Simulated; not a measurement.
# I6Cs2Pt, r2SCAN: a self-consistent calculation at fixed positions

Program: an electronic-structure code (development build), plane waves with its own PAW datasets. The cell is strained, with displaced atoms. It was generated, and needn't be a real material.

## Input

Lengths are in Å, energies in eV and positions fractional. Keys for the starting density, mixing and convergence are left out.

```yaml
crystal:
  lattice:
    - [0.003526, 5.51427, 5.398911]
    - [5.360888, -0.022375, 5.424812]
    - [5.326336, 5.50562, 0.012177]
  atoms:
    - { symbol: I, position: [0.228891, 0.269217, 0.766976] }
    - { symbol: I, position: [0.736556, 0.726821, 0.241405] }
    - { symbol: I, position: [0.792441, 0.16037, 0.237798] }
    - { symbol: I, position: [0.218406, 0.728948, 0.769736] }
    - { symbol: I, position: [0.241705, 0.791495, 0.166332] }
    - { symbol: I, position: [0.741319, 0.226606, 0.787276] }
    - { symbol: Cs, position: [0.23952, 0.273782, 0.250902] }
    - { symbol: Cs, position: [0.781206, 0.717943, 0.746655] }
    - { symbol: Pt, position: [0.966732, 0.99339, 0.015063] }
kpoints:
  mp_grid: { grid: [3, 3, 3], shift: [0.0, 0.0, 0.5] }
magnetization:
  spin_polarized: false
scf:
  occupations: { method: fermi_dirac, width: 0.0882 }
  lower_state_search: "off"
hamiltonian:
  pseudopotentials: { kind: paw }
  xc: r2scan
basis:
  ecutwfc: 500
```

## Result

- Free energy: -69080.0720 eV per cell, -7675.5636 eV per atom (its zero depends on the PAW datasets)
- Energy extrapolated to zero smearing: -69080.0548 eV per cell
- Valence electrons: 138
- k-points at the start of the run: 14
- Spin: not polarised

Electrons near each atom are the smooth valence density's integral over a sphere (radii in Å: I 1.40, Cs 1.40, Pt 1.40). The spheres may overlap, only waves up to 11 Å⁻¹ are summed, and the values aren't ionic charges.

| Atom | Electrons |
|---|---|
| I 1 | 15.09 |
| I 2 | 15.11 |
| I 3 | 15.75 |
| I 4 | 15.17 |
| I 5 | 15.31 |
| I 6 | 15.23 |
| Cs 7 | 6.70 |
| Cs 8 | 6.71 |
| Pt 9 | 17.78 |

Long-wave Fourier components of the smooth valence density, as the integral over the cell of the density times exp(-iG·r), in electrons:

| h k l | d, Å | Re | Im |
|---|---|---|---|
| 0 1 0 | 6.292 | 21.5 | 2.38 |
| 1 1 1 | 6.258 | 18.3 | 3.35 |
| 1 0 0 | 6.252 | 24.7 | 2.96 |
| 0 0 1 | 6.238 | 31.7 | 0.04 |
| 1 0 1 | 5.521 | 33.4 | -2.09 |
| 1 1 0 | 5.406 | 29.1 | 9.50 |
| 0 1 1 | 5.342 | 32.8 | -7.72 |
| 0 1 -1 | 3.867 | -0.06 | 13.8 |
| 2 1 1 | 3.858 | -2.90 | 0.36 |
| 1 -1 0 | 3.850 | 0.90 | 9.25 |
| 1 1 2 | 3.828 | 2.09 | -9.94 |
| 1 2 1 | 3.813 | 3.72 | -11.7 |
| 1 0 -1 | 3.786 | -3.46 | -1.77 |
| 1 -1 1 | 3.322 | 7.28 | -5.49 |

This state isn't known to be the ground state.
